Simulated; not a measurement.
# SbMn2Na3O6, PBE +U: a self-consistent calculation at fixed positions

Program: an electronic-structure code (development build), plane waves with its own PAW datasets. The cell is strained, with displaced atoms. It was generated, and needn't be a real material.

## Input

Lengths are in Å, energies in eV and positions fractional. Keys for the starting density, mixing and convergence are left out.

```yaml
crystal:
  lattice:
    - [2.789913, 4.643374, 0.004846]
    - [2.815044, -4.657921, 0.015981]
    - [1.876368, 0.001417, -5.478229]
  atoms:
    - { symbol: Sb, position: [0.972445, 0.950517, 0.988019] }
    - { symbol: Mn, position: [0.652212, 0.326943, 0.037575], spin: 4.5 }
    - { symbol: Mn, position: [0.379631, 0.631342, 0.977752], spin: -4.5 }
    - { symbol: Na, position: [0.483474, 0.468052, 0.498969] }
    - { symbol: Na, position: [0.790304, 0.142968, 0.524212] }
    - { symbol: Na, position: [0.167779, 0.872512, 0.467832] }
    - { symbol: O, position: [0.629192, 0.965444, 0.218814] }
    - { symbol: O, position: [0.034672, 0.371059, 0.791471] }
    - { symbol: O, position: [0.321574, 0.038839, 0.780163] }
    - { symbol: O, position: [0.933358, 0.59957, 0.210114] }
    - { symbol: O, position: [0.795965, 0.774597, 0.736581] }
    - { symbol: O, position: [0.198093, 0.200029, 0.198558] }
kpoints:
  mp_grid: { grid: [4, 4, 4], shift: [0.5, 0.0, 0.5] }
magnetization:
  spin_polarized: true
scf:
  occupations: { method: cold, width: 0.0123 }
hamiltonian:
  pseudopotentials: { kind: paw }
  xc: pbe
  hubbard:
    projectors: all-electron-ortho-atomic
    sites:
      - { species: Mn, l: d, u_eff: 1.78 }
      - { species: O, l: p, u_eff: 5.45 }
basis:
  ecutwfc: 420
```

## Result

- Free energy: -22135.6374 eV per cell, -1844.6365 eV per atom (its zero depends on the PAW datasets)
- Energy extrapolated to zero smearing: -22135.6374 eV per cell
- Valence electrons: 108
- k-points at the start of the run: 32
- Spin: collinear
- Total spin moment of the cell: about 0.0 μB

Electrons near each atom are the smooth valence density's integral over a sphere (radii in Å: Sb 1.40, Mn 1.40, Na 1.40, O 0.95). The spheres may overlap, only waves up to 11 Å⁻¹ are summed, and the values aren't ionic charges. The spin moments are the program's own, from other spheres that don't overlap.

| Atom | Electrons | Spin moment, μB |
|---|---|---|
| Sb 1 | 13.72 | 0.00 |
| Mn 2 | 14.24 | 3.97 |
| Mn 3 | 13.94 | -4.13 |
| Na 4 | 8.40 | 0.00 |
| Na 5 | 8.54 | 0.00 |
| Na 6 | 8.74 | 0.00 |
| O 7 | 5.73 | -0.01 |
| O 8 | 5.69 | 0.00 |
| O 9 | 5.84 | 0.00 |
| O 10 | 5.76 | 0.04 |
| O 11 | 5.78 | 0.00 |
| O 12 | 5.78 | -0.01 |

Long-wave Fourier components of the smooth valence density, as its integral over the cell times exp(-iG·r), in electrons:

| h k l | d, Å | Re | Im |
|---|---|---|---|
| 0 0 1 | 5.485 | 20.3 | -0.44 |
| 1 -1 0 | 4.651 | 7.63 | -3.55 |
| 0 1 0 | 4.622 | 4.21 | -1.21 |
| 1 0 0 | 4.599 | 0.68 | 3.62 |
| 0 1 1 | 4.148 | -8.13 | 1.80 |
| 1 0 1 | 4.138 | 1.66 | 3.61 |
| 1 -1 1 | 3.551 | -1.73 | 5.06 |
| 1 -1 -1 | 3.543 | 7.45 | -1.42 |
| 0 1 -1 | 3.132 | -2.74 | 0.68 |
| 1 0 -1 | 3.122 | -3.80 | -0.95 |
| 1 1 1 | 2.762 | 8.11 | -0.10 |
| 0 0 2 | 2.743 | 21.3 | -3.18 |
| 0 1 2 | 2.713 | -12.9 | 0.63 |
| 1 0 2 | 2.712 | 0.64 | 3.48 |

This state isn't known to be the ground state.
